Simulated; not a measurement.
# SeK2, r2SCAN: a self-consistent calculation at fixed positions

Program: an electronic-structure code (development build), plane waves with its own PAW datasets. The cell is a known structure type with other elements put in, at an estimated volume. It was generated, and needn't be a real material.

## Input

Lengths are in Å, energies in eV and positions fractional. Keys for the starting density, mixing and convergence are left out.

```yaml
crystal:
  lattice:
    - [0.0, 3.715131, 3.715131]
    - [3.715131, 0.0, 3.715131]
    - [3.715131, 3.715131, 0.0]
  atoms:
    - { symbol: Se, position: [0.0, 0.0, 0.0] }
    - { symbol: K, position: [0.25, 0.25, 0.25] }
    - { symbol: K, position: [0.75, 0.75, 0.75] }
kpoints:
  mp_grid: { grid: [4, 4, 4], shift: [0.0, 0.0, 0.0] }
magnetization:
  spin_polarized: false
scf:
  occupations: { method: fermi_dirac }
  lower_state_search: "off"
hamiltonian:
  pseudopotentials: { kind: paw }
  xc: r2scan
basis:
  ecutwfc: 500
```

## Result

- Free energy: -8566.9145 eV per cell, -2855.6382 eV per atom (its zero depends on the PAW datasets)
- Energy extrapolated to zero smearing: -8566.9145 eV per cell
- Valence electrons: 34
- k-points at the start of the run: 8
- Spin: not polarised

Electrons near each atom are the smooth valence density's integral over a sphere (radii in Å: Se 1.40, K 1.40). The spheres may overlap, only waves up to 11 Å⁻¹ are summed, and the values aren't ionic charges.

| Atom | Electrons |
|---|---|
| Se 1 | 15.07 |
| K 2 | 7.88 |
| K 3 | 7.88 |

Long-wave Fourier components of the smooth valence density, as its integral over the cell times exp(-iG·r), in electrons:

| h k l | d, Å | Re | Im |
|---|---|---|---|
| 0 1 0 | 4.290 | 13.4 | 0.00 |
| 1 0 0 | 4.290 | 13.4 | 0.00 |
| 1 1 1 | 4.290 | 13.4 | 0.00 |
| 0 0 1 | 4.290 | 13.4 | 0.00 |
| 0 1 1 | 3.715 | 0.54 | 0.00 |
| 1 0 1 | 3.715 | 0.54 | 0.00 |
| 1 1 0 | 3.715 | 0.54 | 0.00 |
| 0 1 -1 | 2.627 | 18.7 | 0.00 |
| 1 0 -1 | 2.627 | 18.7 | 0.00 |
| 1 1 2 | 2.627 | 18.7 | 0.00 |
| 1 2 1 | 2.627 | 18.7 | 0.00 |
| 1 -1 0 | 2.627 | 18.7 | 0.00 |
| 2 1 1 | 2.627 | 18.7 | 0.00 |
| 1 -1 1 | 2.240 | 8.56 | 0.00 |

This state isn't known to be the ground state.
